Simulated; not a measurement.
# CoBr2, PBE: a self-consistent calculation at fixed positions

Program: an electronic-structure code (development build), plane waves with its own PAW datasets. The cell is a known structure type with other elements put in, then strained and with its atoms displaced. It was generated, and needn't be a real material.

## Input

Lengths are in Å, energies in eV and positions fractional. Keys for the starting density, mixing and convergence are left out.

```yaml
crystal:
  lattice:
    - [3.82313, 0.000396, 0.023831]
    - [-1.911222, 3.312329, 0.014013]
    - [0.037727, -2.160664, 6.104108]
  atoms:
    - { symbol: Co, position: [0.018291, 0.999108, 0.013097] }
    - { symbol: Br, position: [0.199973, 0.487612, 0.726149] }
    - { symbol: Br, position: [0.686433, 0.500481, 0.216959] }
kpoints:
  mp_grid: { grid: [6, 6, 3], shift: [0.5, 0.0, 0.5] }
magnetization:
  spin_polarized: false
scf:
  occupations: { method: fermi_dirac }
  lower_state_search: "off"
hamiltonian:
  pseudopotentials: { kind: paw }
  xc: pbe
basis:
  ecutwfc: 420
```

## Result

- Free energy: -10692.3768 eV per cell, -3564.1256 eV per atom (its zero depends on the PAW datasets)
- Energy extrapolated to zero smearing: -10692.2835 eV per cell
- Valence electrons: 31
- k-points at the start of the run: 54
- Spin: not polarised

Electrons near each atom are the smooth valence density's integral over a sphere (radii in Å: Co 1.39, Br 1.40). The spheres may overlap, only waves up to 11 Å⁻¹ are summed, and the values aren't ionic charges.

| Atom | Electrons |
|---|---|
| Co 1 | 16.20 |
| Br 2 | 5.96 |
| Br 3 | 6.07 |

Long-wave Fourier components of the smooth valence density, as the integral over the cell of the density times exp(-iG·r), in electrons:

| h k l | d, Å | Re | Im |
|---|---|---|---|
| 0 0 1 | 6.120 | 15.8 | -1.15 |
| 1 0 0 | 3.269 | 12.7 | -1.61 |
| 1 -1 0 | 3.257 | 13.4 | -1.39 |
| 0 1 -1 | 3.251 | 12.5 | 1.23 |
| 0 1 0 | 3.131 | 6.70 | -0.16 |
| 1 -1 1 | 3.118 | 7.22 | -5.51 |
| 1 0 -1 | 3.096 | 6.85 | -1.50 |
| 0 0 2 | 3.060 | 7.02 | -4.18 |
| 1 0 1 | 2.709 | 15.5 | -0.11 |
| 1 -1 -1 | 2.682 | 16.1 | 0.16 |
| 0 1 -2 | 2.666 | 15.7 | 0.69 |
| 0 1 1 | 2.479 | 11.2 | -0.89 |
| 1 -1 2 | 2.463 | 10.3 | -3.58 |
| 1 0 -2 | 2.437 | 11.0 | 0.56 |

This state isn't known to be the ground state. Spin polarisation was switched off, and a magnetic state may lie much lower.
